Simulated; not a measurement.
# Au4La2, PBE: a self-consistent calculation at fixed positions

Program: an electronic-structure code (development build), plane waves with its own PAW datasets. The cell is a known structure type with other elements put in, at an estimated volume. It was generated, and needn't be a real material.

## Input

Lengths are in Å, energies in eV and positions fractional. Keys for the starting density, mixing and convergence are left out.

```yaml
crystal:
  lattice:
    - [0.0, 4.030658, 4.030658]
    - [4.030658, 0.0, 4.030658]
    - [4.030658, 4.030658, 0.0]
  atoms:
    - { symbol: Au, position: [0.625, 0.625, 0.625] }
    - { symbol: Au, position: [0.125, 0.625, 0.625] }
    - { symbol: Au, position: [0.625, 0.625, 0.125] }
    - { symbol: Au, position: [0.625, 0.125, 0.625] }
    - { symbol: La, position: [0.0, 0.0, 0.0] }
    - { symbol: La, position: [0.25, 0.25, 0.25] }
kpoints:
  mp_grid: { grid: [4, 4, 4], shift: [0.0, 0.0, 0.0] }
magnetization:
  spin_polarized: false
scf:
  occupations: { method: methfessel_paxton, width: 0.0135 }
  lower_state_search: "off"
hamiltonian:
  pseudopotentials: { kind: paw }
  xc: pbe
basis:
  ecutwfc: 420
```

## Result

- Free energy: -65100.6643 eV per cell, -10850.1107 eV per atom (its zero depends on the PAW datasets)
- Energy extrapolated to zero smearing: -65100.6643 eV per cell
- Valence electrons: 98
- k-points at the start of the run: 8
- Spin: not polarised

Electrons near each atom are the smooth valence density's integral over a sphere (radii in Å: Au 1.40, La 1.40). The spheres may overlap, only waves up to 11 Å⁻¹ are summed, and the values aren't ionic charges.

| Atom | Electrons |
|---|---|
| Au 1 | 17.90 |
| Au 2 | 17.90 |
| Au 3 | 17.90 |
| Au 4 | 17.90 |
| La 5 | 8.23 |
| La 6 | 8.23 |

Long-wave Fourier components of the smooth valence density, as the integral over the cell of the density times exp(-iG·r), in electrons:

| h k l | d, Å | Re | Im |
|---|---|---|---|
| 0 0 1 | 4.654 | -14.9 | 14.9 |
| 0 1 0 | 4.654 | -14.9 | 14.9 |
| 1 0 0 | 4.654 | -14.9 | 14.9 |
| 1 1 1 | 4.654 | -14.9 | -14.9 |
| 0 1 -1 | 2.850 | 7.16 | 0.00 |
| 1 0 -1 | 2.850 | 7.16 | 0.00 |
| 1 1 2 | 2.850 | 7.16 | 0.00 |
| 1 2 1 | 2.850 | 7.16 | 0.00 |
| 1 -1 0 | 2.850 | 7.16 | 0.00 |
| 2 1 1 | 2.850 | 7.16 | 0.00 |
| 0 1 2 | 2.431 | 15.8 | 15.8 |
| 0 2 1 | 2.431 | 15.8 | 15.8 |
| 1 0 2 | 2.431 | 15.8 | 15.8 |
| 1 1 -1 | 2.431 | 15.8 | -15.8 |

This state isn't known to be the ground state.
